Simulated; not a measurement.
# Cl6HfTe4, PBE: a self-consistent calculation at fixed positions

Program: an electronic-structure code (development build), plane waves with its own PAW datasets. The cell is strained, with displaced atoms. It was generated, and needn't be a real material.

## Input

Lengths are in Å, energies in eV and positions fractional. Keys for the starting density, mixing and convergence are left out.

```yaml
crystal:
  lattice:
    - [6.790081, 0.035662, 0.029503]
    - [0.663532, 6.830494, 0.043274]
    - [1.991722, 2.072353, 7.212076]
  atoms:
    - { symbol: Cl, position: [0.128777, 0.656506, 0.110554] }
    - { symbol: Cl, position: [0.880442, 0.323896, 0.889428] }
    - { symbol: Hf, position: [0.008602, 0.987675, 0.995392] }
    - { symbol: Cl, position: [0.214924, 0.02326, 0.701931] }
    - { symbol: Cl, position: [0.788685, 0.993312, 0.321212] }
    - { symbol: Cl, position: [0.270692, 0.133161, 0.075815] }
    - { symbol: Cl, position: [0.743865, 0.877969, 0.912635] }
    - { symbol: Te, position: [0.518976, 0.402192, 0.275708] }
    - { symbol: Te, position: [0.500749, 0.590269, 0.72224] }
    - { symbol: Te, position: [0.268328, 0.696693, 0.449923] }
    - { symbol: Te, position: [0.718037, 0.320865, 0.534317] }
kpoints:
  mp_grid: { grid: [3, 3, 3], shift: [0.0, 0.0, 0.0] }
magnetization:
  spin_polarized: false
scf:
  occupations: { method: fermi_dirac, width: 0.0181 }
  lower_state_search: "off"
hamiltonian:
  pseudopotentials: { kind: paw }
  xc: pbe
basis:
  ecutwfc: 420
```

## Result

- Free energy: -50127.8513 eV per cell, -4557.0774 eV per atom (its zero depends on the PAW datasets)
- Energy extrapolated to zero smearing: -50127.8513 eV per cell
- Valence electrons: 132
- k-points at the start of the run: 14
- Spin: not polarised

Electrons near each atom are the smooth valence density's integral over a sphere (radii in Å: Cl 1.28, Hf 1.40, Te 1.40). The spheres may overlap, only waves up to 11 Å⁻¹ are summed, and the values aren't ionic charges.

| Atom | Electrons |
|---|---|
| Cl 1 | 6.29 |
| Cl 2 | 6.29 |
| Hf 3 | 24.26 |
| Cl 4 | 6.31 |
| Cl 5 | 6.21 |
| Cl 6 | 6.25 |
| Cl 7 | 6.29 |
| Te 8 | 13.96 |
| Te 9 | 13.92 |
| Te 10 | 13.87 |
| Te 11 | 14.00 |

Long-wave Fourier components of the smooth valence density, as its integral over the cell times exp(-iG·r), in electrons:

| h k l | d, Å | Re | Im |
|---|---|---|---|
| 0 0 1 | 7.191 | 7.49 | 0.03 |
| 0 1 0 | 6.552 | 4.15 | 0.50 |
| 1 0 0 | 6.551 | 1.63 | 0.04 |
| 0 1 1 | 5.706 | 29.7 | 2.41 |
| 1 0 1 | 5.566 | 29.7 | -1.89 |
| 1 1 1 | 4.855 | 15.7 | -0.51 |
| 1 1 0 | 4.695 | 62.5 | 0.01 |
| 1 -1 0 | 4.573 | 19.9 | -5.46 |
| 1 0 -1 | 4.344 | 37.5 | -3.29 |
| 0 1 -1 | 4.282 | 35.7 | -0.39 |
| 1 -1 -1 | 3.904 | 39.5 | -4.45 |
| 1 -1 1 | 3.814 | 25.0 | 2.93 |
| 0 1 2 | 3.608 | 20.3 | 4.35 |
| 0 0 2 | 3.595 | 17.2 | 3.99 |

This state isn't known to be the ground state.
